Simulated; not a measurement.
# Dy4As3Te4, r2SCAN: a self-consistent calculation at fixed positions

Program: an electronic-structure code (development build), plane waves with its own PAW datasets. The cell is a crystal's, with a point defect. It was generated, and needn't be a real material.

## Input

Lengths are in Å, energies in eV and positions fractional. Keys for the starting density, mixing and convergence are left out.

```yaml
crystal:
  lattice:
    - [7.661083, 0.145954, -0.156929]
    - [0.078372, 4.086147, -0.014087]
    - [-0.20579, -0.034404, 9.650181]
  atoms:
    - { symbol: Dy, position: [0.223266, 0.243327, 0.343997] }
    - { symbol: Dy, position: [0.267646, 0.756683, 0.842025] }
    - { symbol: Dy, position: [0.734949, 0.271892, 0.156311] }
    - { symbol: Dy, position: [0.771274, 0.744012, 0.657879] }
    - { symbol: As, position: [0.402407, 0.761761, 0.538268] }
    - { symbol: As, position: [0.60187, 0.243014, 0.457024] }
    - { symbol: As, position: [0.896961, 0.730691, 0.964073] }
    - { symbol: Te, position: [0.081322, 0.258387, 0.64246] }
    - { symbol: Te, position: [0.421481, 0.744005, 0.146644] }
    - { symbol: Te, position: [0.590931, 0.264976, 0.860619] }
    - { symbol: Te, position: [0.919173, 0.741921, 0.351724] }
kpoints:
  mp_grid: { grid: [3, 5, 2], shift: [0.0, 0.0, 0.5] }
magnetization:
  spin_polarized: false
scf:
  occupations: { method: fermi_dirac }
  lower_state_search: standard
hamiltonian:
  pseudopotentials: { kind: paw }
  xc: r2scan
basis:
  ecutwfc: 500
```

## Result

- Free energy: -85040.1985 eV per cell, -7730.9271 eV per atom (its zero depends on the PAW datasets)
- Energy extrapolated to zero smearing: -85039.6182 eV per cell
- Valence electrons: 189
- k-points at the start of the run: 15
- Spin: not polarised

Electrons near each atom are the smooth valence density's integral over a sphere (radii in Å: Dy 1.40, As 1.40, Te 1.40). The spheres may overlap, only waves up to 11 Å⁻¹ are summed, and the values aren't ionic charges.

| Atom | Electrons |
|---|---|
| Dy 1 | 17.79 |
| Dy 2 | 17.76 |
| Dy 3 | 17.82 |
| Dy 4 | 17.81 |
| As 5 | 14.00 |
| As 6 | 14.00 |
| As 7 | 13.89 |
| Te 8 | 14.26 |
| Te 9 | 14.24 |
| Te 10 | 14.19 |
| Te 11 | 14.28 |

Long-wave Fourier components of the smooth valence density, as its integral over the cell times exp(-iG·r), in electrons:

| h k l | d, Å | Re | Im |
|---|---|---|---|
| 0 0 1 | 9.644 | -13.4 | 2.26 |
| 1 0 0 | 7.652 | -9.39 | 9.86 |
| 1 0 -1 | 6.119 | -5.00 | 6.60 |
| 1 0 1 | 5.876 | -0.79 | 11.5 |
| 0 0 2 | 4.822 | -4.12 | 6.10 |
| 1 0 -2 | 4.158 | -31.9 | 2.18 |
| 0 1 0 | 4.084 | -4.17 | 12.1 |
| 1 0 2 | 4.005 | 12.9 | 10.5 |
| 2 0 0 | 3.826 | -23.1 | 9.62 |
| 0 1 -1 | 3.768 | 17.5 | 10.7 |
| 0 1 1 | 3.753 | -24.9 | 11.6 |
| 1 1 0 | 3.661 | 5.22 | 2.60 |
| 2 0 -1 | 3.608 | -14.5 | 12.0 |
| 1 -1 0 | 3.547 | -8.70 | -12.5 |

This state isn't known to be the ground state.
